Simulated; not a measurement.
# OsMgBa2O6, PBE +U with spin-orbit coupling: a self-consistent calculation at fixed positions

Program: an electronic-structure code (development build), plane waves with its own PAW datasets. The cell is a known structure type with other elements put in, at an estimated volume. It was generated, and needn't be a real material.

## Input

Lengths are in Å, energies in eV and positions fractional. Keys for the starting density, mixing and convergence are left out.

```yaml
crystal:
  lattice:
    - [0.0, 4.00246869, 4.00246869]
    - [4.00246869, 0.0, 4.00246869]
    - [4.00246869, 4.00246869, 0.0]
  atoms:
    - { symbol: Os, position: [0.0, 0.0, 0.0] }
    - { symbol: Mg, position: [0.5, 0.5, 0.5] }
    - { symbol: Ba, position: [0.25, 0.25, 0.25] }
    - { symbol: Ba, position: [0.75, 0.75, 0.75] }
    - { symbol: O, position: [0.762338092, 0.237661908, 0.237661908] }
    - { symbol: O, position: [0.237661908, 0.762338092, 0.762338092] }
    - { symbol: O, position: [0.237661908, 0.762338092, 0.237661908] }
    - { symbol: O, position: [0.762338092, 0.237661908, 0.762338092] }
    - { symbol: O, position: [0.237661908, 0.237661908, 0.762338092] }
    - { symbol: O, position: [0.762338092, 0.762338092, 0.237661908] }
kpoints:
  mp_grid: { grid: [4, 4, 4], shift: [0.0, 0.0, 0.0] }
magnetization:
  noncollinear: true
  spin_orbit: true
scf:
  occupations: { method: fermi_dirac, width: 0.044 }
hamiltonian:
  pseudopotentials: { kind: paw_fr }
  xc: pbe
  hubbard:
    projectors: all-electron-ortho-atomic
    sites: [{ species: Os, l: d, u_eff: 1.23 }]
basis:
  ecutwfc: 420
```

## Result

- Free energy: -28656.7250 eV per cell, -2865.6725 eV per atom (its zero depends on the PAW datasets)
- Energy extrapolated to zero smearing: -28656.7074 eV per cell
- Valence electrons: 82
- k-points at the start of the run: 8
- Spin: spinor wavefunctions, with every site's spin moment under 0.01 μB

Electrons near each atom are the smooth valence density's integral over a sphere (radii in Å: Os 1.40, Mg 1.40, Ba 1.40, O 0.95). The spheres may overlap, only waves up to 11 Å⁻¹ are summed, and the values aren't ionic charges.

| Atom | Electrons |
|---|---|
| Os 1 | 16.05 |
| Mg 2 | 9.56 |
| Ba 3 | 7.43 |
| Ba 4 | 7.43 |
| O 5 | 5.75 |
| O 6 | 5.75 |
| O 7 | 5.75 |
| O 8 | 5.75 |
| O 9 | 5.75 |
| O 10 | 5.75 |

Eigenvalues of the Hubbard occupation matrices (spin and orbital together):

- Os 1 5d: 0.45 0.45 0.45 0.45 0.47 0.47 0.75 0.75 0.75 0.75

Long-wave Fourier components of the smooth valence density, as its integral over the cell times exp(-iG·r), in electrons:

| h k l | d, Å | Re | Im |
|---|---|---|---|
| 0 0 1 | 4.622 | 6.25 | 0.00 |
| 0 1 0 | 4.622 | 6.25 | 0.00 |
| 1 0 0 | 4.622 | 6.25 | 0.00 |
| 1 1 1 | 4.622 | 6.25 | 0.00 |
| 0 1 1 | 4.003 | 18.9 | 0.00 |
| 1 0 1 | 4.003 | 18.9 | 0.00 |
| 1 1 0 | 4.003 | 18.9 | 0.00 |
| 0 1 -1 | 2.830 | 12.9 | 0.00 |
| 1 0 -1 | 2.830 | 12.9 | 0.00 |
| 1 1 2 | 2.830 | 12.9 | 0.00 |
| 1 -1 0 | 2.830 | 12.9 | 0.00 |
| 1 2 1 | 2.830 | 12.9 | 0.00 |
| 2 1 1 | 2.830 | 12.9 | 0.00 |
| 0 1 2 | 2.414 | -0.12 | 0.00 |

A later search on this cell and these settings reached a state 10 meV per atom lower, so the state above isn't the ground state.
